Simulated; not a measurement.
# OCH, a composed functional: a self-consistent calculation at fixed positions

Program: an electronic-structure code (development build), plane waves with its own PAW datasets. The system is an isolated atom, molecule or cluster in a periodic box.

## Input

Lengths are in Å, energies in eV and positions fractional. Keys for the starting density, mixing and convergence are left out.

```yaml
crystal:
  lattice:
    - [8.283312, 0.0, 0.0]
    - [0.0, 10.070693, 0.0]
    - [0.0, 0.0, 8.883145]
  atoms:
    - { symbol: O, position: [0.48422945, 0.597581631, 0.481469467] }
    - { symbol: C, position: [0.471468138, 0.480943675, 0.535315287], spin: 1.0 }
    - { symbol: H, position: [0.528531862, 0.402418369, 0.464684713] }
kpoints:
  mp_grid: { grid: [1, 1, 1], shift: [0.0, 0.0, 0.0] }
magnetization:
  spin_polarized: true
scf:
  occupations: { method: cold, width: 0.1612 }
hamiltonian:
  pseudopotentials: { kind: paw }
  xc: { exchange: { rpw86: 0.18, slater: 0.82 }, correlation: pbe }
basis:
  ecutwfc: 420
```

## Result

- Free energy: -803.7389 eV per cell, -267.9130 eV per atom (its zero depends on the PAW datasets)
- Energy extrapolated to zero smearing: -803.7389 eV per cell
- Valence electrons: 11
- k-points at the start of the run: 1
- Spin: collinear
- Total spin moment of the cell: about 1.0 μB

Electrons near each atom are the smooth valence density's integral over a sphere (radii in Å: O 0.95, C 1.06, H 0.66). The spheres may overlap, only waves up to 11 Å⁻¹ are summed, and the values aren't ionic charges. The spin moments are the program's own, from other spheres that don't overlap.

| Atom | Electrons | Spin moment, μB |
|---|---|---|
| O 1 | 5.72 | 0.19 |
| C 2 | 4.38 | 0.11 |
| H 3 | 0.80 | 0.07 |

Long-wave Fourier components of the smooth valence density, as its integral over the cell times exp(-iG·r), in electrons:

| h k l | d, Å | Re | Im |
|---|---|---|---|
| 0 1 0 | 10.071 | -9.26 | 2.51 |
| 0 0 1 | 8.883 | -10.2 | -0.01 |
| 1 0 0 | 8.283 | -10.2 | -1.12 |
| 0 1 1 | 6.662 | 9.03 | -2.53 |
| 0 1 -1 | 6.662 | 8.22 | -2.31 |
| 1 1 0 | 6.397 | 8.94 | -1.42 |
| 1 -1 0 | 6.397 | 8.30 | 3.38 |
| 1 0 1 | 6.058 | 9.70 | 1.08 |
| 1 0 -1 | 6.058 | 9.42 | 0.97 |
| 1 1 1 | 5.191 | -8.86 | 1.41 |
| 1 1 -1 | 5.191 | -7.84 | 1.43 |
| 1 -1 1 | 5.191 | -7.49 | -3.07 |
| 1 -1 -1 | 5.191 | -7.97 | -3.35 |
| 0 2 0 | 5.035 | 5.13 | -3.61 |

This state isn't known to be the ground state.
